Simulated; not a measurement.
# Sc5Pd4Si6, PBE: a self-consistent calculation at fixed positions

Program: an electronic-structure code (development build), plane waves with its own PAW datasets. The cell matches entry 7047198 of the Crystallography Open Database, at 1.001 times its volume per atom.

## Input

Lengths are in Å, energies in eV and positions fractional. Keys for the starting density, mixing and convergence are left out.

```yaml
crystal:
  lattice:
    - [-1.988927, 4.731273, 6.58141]
    - [3.977854, 0.0, 0.0]
    - [1.988927, 4.731273, -6.58141]
  atoms:
    - { symbol: Sc, position: [0.0, 0.0, 0.0] }
    - { symbol: Sc, position: [0.27248, 0.27248, 0.72752] }
    - { symbol: Sc, position: [0.72752, 0.72752, 0.27248] }
    - { symbol: Sc, position: [0.6719, 0.5, 0.6719] }
    - { symbol: Sc, position: [0.3281, 0.5, 0.3281] }
    - { symbol: Pd, position: [0.43572, 0.16844, 0.09884] }
    - { symbol: Pd, position: [0.90116, 0.16844, 0.56428] }
    - { symbol: Pd, position: [0.56428, 0.83156, 0.90116] }
    - { symbol: Pd, position: [0.09884, 0.83156, 0.43572] }
    - { symbol: Si, position: [0.72997, 0.35364, 0.02269] }
    - { symbol: Si, position: [0.97731, 0.35364, 0.27003] }
    - { symbol: Si, position: [0.27003, 0.64636, 0.97731] }
    - { symbol: Si, position: [0.02269, 0.64636, 0.72997] }
    - { symbol: Si, position: [0.41114, 0.91114, 0.58886] }
    - { symbol: Si, position: [0.58886, 0.08886, 0.41114] }
kpoints:
  mp_grid: { grid: [3, 5, 3], shift: [0.5, 0.0, 0.5] }
magnetization:
  spin_polarized: false
scf:
  occupations: { method: fermi_dirac }
  lower_state_search: "off"
hamiltonian:
  pseudopotentials: { kind: paw }
  xc: pbe
basis:
  ecutwfc: 420
```

## Result

- Free energy: -42399.7541 eV per cell, -2826.6503 eV per atom (its zero depends on the PAW datasets)
- Energy extrapolated to zero smearing: -42399.6751 eV per cell
- Valence electrons: 151
- k-points at the start of the run: 16
- Spin: not polarised

Electrons near each atom are the smooth valence density's integral over a sphere (radii in Å: Sc 1.40, Pd 1.40, Si 1.40). The spheres may overlap, only waves up to 11 Å⁻¹ are summed, and the values aren't ionic charges.

| Atom | Electrons |
|---|---|
| Sc 1 | 9.39 |
| Sc 2 | 9.69 |
| Sc 3 | 9.69 |
| Sc 4 | 9.63 |
| Sc 5 | 9.63 |
| Pd 6 | 17.56 |
| Pd 7 | 17.56 |
| Pd 8 | 17.56 |
| Pd 9 | 17.56 |
| Si 10 | 3.68 |
| Si 11 | 3.68 |
| Si 12 | 3.68 |
| Si 13 | 3.68 |
| Si 14 | 3.79 |
| Si 15 | 3.79 |

Long-wave Fourier components of the smooth valence density, as its integral over the cell times exp(-iG·r), in electrons:

| h k l | d, Å | Re | Im |
|---|---|---|---|
| 1 0 0 | 7.683 | -5.72 | 0.00 |
| 0 0 1 | 7.683 | -5.72 | 0.00 |
| 1 0 -1 | 6.581 | -24.1 | 0.00 |
| 1 0 1 | 4.731 | -37.2 | 0.00 |
| 2 0 -1 | 3.981 | 8.02 | 0.00 |
| 1 0 -2 | 3.981 | 8.02 | 0.00 |
| 2 0 0 | 3.842 | 13.8 | 0.00 |
| 0 0 2 | 3.842 | 13.8 | 0.00 |
| 0 1 0 | 3.808 | 15.6 | 0.00 |
| 1 -1 -1 | 3.808 | 15.6 | 0.00 |
| 0 1 1 | 3.667 | 14.8 | 0.00 |
| 1 -1 0 | 3.667 | 14.8 | 0.00 |
| 2 0 -2 | 3.291 | 2.33 | 0.00 |
| 2 -1 -1 | 3.203 | 2.63 | 0.00 |

This state isn't known to be the ground state.
